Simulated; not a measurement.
# Pu2B4, a composed functional: a self-consistent calculation at fixed positions

Program: an electronic-structure code (development build), plane waves with its own PAW datasets. The cell matches entry 2310089 of the Crystallography Open Database, at 1.020 times its volume per atom.

## Input

Lengths are in Å, energies in eV and positions fractional. Keys for the starting density, mixing and convergence are left out.

```yaml
crystal:
  lattice:
    - [1.60042606, 2.77201846, 0.0]
    - [-1.60042606, 2.77201846, 3.92557336]
    - [3.20085212, 0.0, 3.92557336]
  atoms:
    - { symbol: Pu, position: [0.0, 0.0, 0.0], spin: 5.0 }
    - { symbol: Pu, position: [0.5, 0.5, 0.5], spin: -5.0 }
    - { symbol: B, position: [0.25, 0.4167, 0.0833] }
    - { symbol: B, position: [0.75, 0.9167, 0.5833] }
    - { symbol: B, position: [0.24995, 0.08335, 0.41665] }
    - { symbol: B, position: [0.74995, 0.58335, 0.91665] }
kpoints:
  mp_grid: { grid: [6, 4, 4], shift: [0.0, 0.5, 0.5] }
magnetization:
  spin_polarized: true
scf:
  occupations: { method: fermi_dirac }
hamiltonian:
  pseudopotentials: { kind: paw }
  xc: { exchange: r2scan, correlation: pbe }
basis:
  ecutwfc: 500
```

## Result

- Free energy: -30781.7695 eV per cell, -5130.2949 eV per atom (its zero depends on the PAW datasets)
- Energy extrapolated to zero smearing: -30781.7106 eV per cell
- Valence electrons: 44
- k-points at the start of the run: 48
- Spin: collinear
- Total spin moment of the cell: about 0.0 μB

Electrons near each atom are the smooth valence density's integral over a sphere (radii in Å: Pu 1.40, B 1.15). The spheres may overlap, only waves up to 11 Å⁻¹ are summed, and the values aren't ionic charges. The spin moments are the program's own, from other spheres that don't overlap.

| Atom | Electrons | Spin moment, μB |
|---|---|---|
| Pu 1 | 13.48 | 4.08 |
| Pu 2 | 13.48 | -4.08 |
| B 3 | 3.17 | 0.00 |
| B 4 | 3.16 | 0.00 |
| B 5 | 3.16 | 0.00 |
| B 6 | 3.17 | 0.00 |

Long-wave Fourier components of the smooth valence density, as the integral over the cell of the density times exp(-iG·r), in electrons:

| h k l | d, Å | Re | Im |
|---|---|---|---|
| 0 1 1 | 3.926 | 12.1 | 0.00 |
| 0 1 -1 | 2.772 | 10.6 | 0.00 |
| 1 0 1 | 2.772 | 10.5 | 0.00 |
| 1 1 0 | 2.772 | 10.5 | 0.00 |
| 0 0 2 | 2.264 | 10.7 | 0.00 |
| 0 2 0 | 2.264 | 10.7 | 0.00 |
| 1 1 2 | 2.264 | 10.7 | 0.00 |
| 1 -1 0 | 2.264 | 10.7 | 0.00 |
| 1 0 -1 | 2.264 | 10.7 | 0.00 |
| 1 2 1 | 2.264 | 10.7 | 0.00 |
| 0 2 2 | 1.963 | 8.16 | 0.00 |
| 0 1 3 | 1.602 | 2.93 | 0.00 |
| 0 3 1 | 1.602 | 2.93 | 0.00 |
| 1 2 3 | 1.602 | 2.92 | 0.00 |

This state isn't known to be the ground state. An open f shell has many self-consistent states, and a run often ends in a higher one.
